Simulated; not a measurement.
# Sn2Gd, a composed functional: a self-consistent calculation at fixed positions

Program: an electronic-structure code (development build), plane waves with its own PAW datasets. The cell is a crystal's, with a point defect. It was generated, and needn't be a real material.

## Input

Lengths are in Å, energies in eV and positions fractional. Keys for the starting density, mixing and convergence are left out.

```yaml
crystal:
  lattice:
    - [4.581785, -0.018988, 0.011802]
    - [-0.018988, 4.555912, 0.008304]
    - [0.011802, 0.008304, 4.597314]
  atoms:
    - { symbol: Sn, position: [0.997088, 0.540726, 0.480751] }
    - { symbol: Sn, position: [0.486763, 0.017144, 0.514586] }
    - { symbol: Gd, position: [0.03801, 0.007443, 0.996639] }
kpoints:
  mp_grid: { grid: [4, 4, 4], shift: [0.0, 0.0, 0.0] }
magnetization:
  spin_polarized: false
scf:
  occupations: { method: fermi_dirac, width: 0.0471 }
  lower_state_search: "off"
hamiltonian:
  pseudopotentials: { kind: paw }
  xc: { exchange: rpw86, correlation: pbe }
basis:
  ecutwfc: 420
```

## Result

- Free energy: -21536.7670 eV per cell, -7178.9223 eV per atom (its zero depends on the PAW datasets)
- Energy extrapolated to zero smearing: -21536.7392 eV per cell
- Valence electrons: 46
- k-points at the start of the run: 36
- Spin: not polarised

Electrons near each atom are the smooth valence density's integral over a sphere (radii in Å: Sn 1.40, Gd 1.40). The spheres may overlap, only waves up to 11 Å⁻¹ are summed, and the values aren't ionic charges.

| Atom | Electrons |
|---|---|
| Sn 1 | 12.27 |
| Sn 2 | 12.27 |
| Gd 3 | 15.84 |

Long-wave Fourier components of the smooth valence density, as its integral over the cell times exp(-iG·r), in electrons:

| h k l | d, Å | Re | Im |
|---|---|---|---|
| 0 0 1 | 4.597 | -7.62 | -0.02 |
| 1 0 0 | 4.582 | 13.4 | -3.97 |
| 0 1 0 | 4.556 | 14.0 | 0.94 |
| 1 0 1 | 3.254 | 10.9 | -3.70 |
| 1 -1 0 | 3.244 | -6.01 | -6.20 |
| 0 1 1 | 3.242 | 11.2 | 0.28 |
| 1 0 -1 | 3.237 | 10.6 | -0.43 |
| 0 1 -1 | 3.230 | 10.4 | -3.81 |
| 1 1 0 | 3.217 | -6.44 | -0.89 |
| 1 -1 1 | 2.652 | 23.1 | 1.90 |
| 1 -1 -1 | 2.649 | 23.3 | 1.13 |
| 1 1 1 | 2.644 | 23.4 | -4.13 |
| 1 1 -1 | 2.628 | 22.7 | -4.85 |
| 0 0 2 | 2.299 | 19.8 | 0.69 |

A later search on this cell and these settings reached a state 6.3 meV per atom lower, so the state above isn't the ground state.
